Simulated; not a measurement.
# ScAs2Cu4, a composed functional: a self-consistent calculation at fixed positions

Program: an electronic-structure code (development build), plane waves with its own PAW datasets. The cell is a known structure type with other elements put in, at an estimated volume. It was generated, and needn't be a real material.

## Input

Lengths are in Å, energies in eV and positions fractional. Keys for the starting density, mixing and convergence are left out.

```yaml
crystal:
  lattice:
    - [2.027544, 3.511805, 0.0]
    - [-2.027544, 3.511805, 0.0]
    - [0.0, -2.341203, 7.542223]
  atoms:
    - { symbol: Sc, position: [0.0, 0.0, 0.0] }
    - { symbol: As, position: [0.2474, 0.2474, 0.7422] }
    - { symbol: As, position: [0.7526, 0.7526, 0.2578] }
    - { symbol: Cu, position: [0.1434, 0.1434, 0.4302] }
    - { symbol: Cu, position: [0.8566, 0.8566, 0.5698] }
    - { symbol: Cu, position: [0.4385, 0.4385, 0.3155] }
    - { symbol: Cu, position: [0.5615, 0.5615, 0.6845] }
kpoints:
  mp_grid: { grid: [5, 5, 3], shift: [0.5, 0.5, 0.5] }
magnetization:
  spin_polarized: false
scf:
  occupations: { method: fermi_dirac }
  lower_state_search: "off"
hamiltonian:
  pseudopotentials: { kind: paw }
  xc:
    exchange: { pbe: { weight: 1.0, kappa: 0.7, mu: 0.1101 } }
    correlation: lda
basis:
  ecutwfc: 420
```

## Result

- Free energy: -38233.6775 eV per cell, -5461.9539 eV per atom (its zero depends on the PAW datasets)
- Energy extrapolated to zero smearing: -38233.6454 eV per cell
- Valence electrons: 117
- k-points at the start of the run: 24
- Spin: not polarised

Electrons near each atom are the smooth valence density's integral over a sphere (radii in Å: Sc 1.40, As 1.40, Cu 1.40). The spheres may overlap, only waves up to 11 Å⁻¹ are summed, and the values aren't ionic charges.

| Atom | Electrons |
|---|---|
| Sc 1 | 9.34 |
| As 2 | 14.40 |
| As 3 | 14.40 |
| Cu 4 | 18.85 |
| Cu 5 | 18.85 |
| Cu 6 | 18.86 |
| Cu 7 | 18.86 |

Long-wave Fourier components of the smooth valence density, as its integral over the cell times exp(-iG·r), in electrons:

| h k l | d, Å | Re | Im |
|---|---|---|---|
| 0 0 1 | 7.542 | -38.8 | 0.00 |
| 0 0 2 | 3.771 | -16.7 | 0.00 |
| 1 1 -1 | 3.470 | -2.11 | 0.00 |
| 0 1 0 | 3.470 | -2.11 | 0.00 |
| 1 0 0 | 3.470 | -2.11 | 0.00 |
| 1 1 0 | 3.354 | 0.15 | 0.00 |
| 0 1 -1 | 3.354 | 0.14 | 0.00 |
| 1 0 -1 | 3.354 | 0.14 | 0.00 |
| 1 1 -2 | 2.984 | 0.98 | 0.00 |
| 0 1 1 | 2.984 | 0.98 | 0.00 |
| 1 0 1 | 2.984 | 0.98 | 0.00 |
| 0 1 -2 | 2.774 | 11.5 | 0.00 |
| 1 1 1 | 2.774 | 11.5 | 0.00 |
| 1 0 -2 | 2.774 | 11.5 | 0.00 |

This state isn't known to be the ground state.
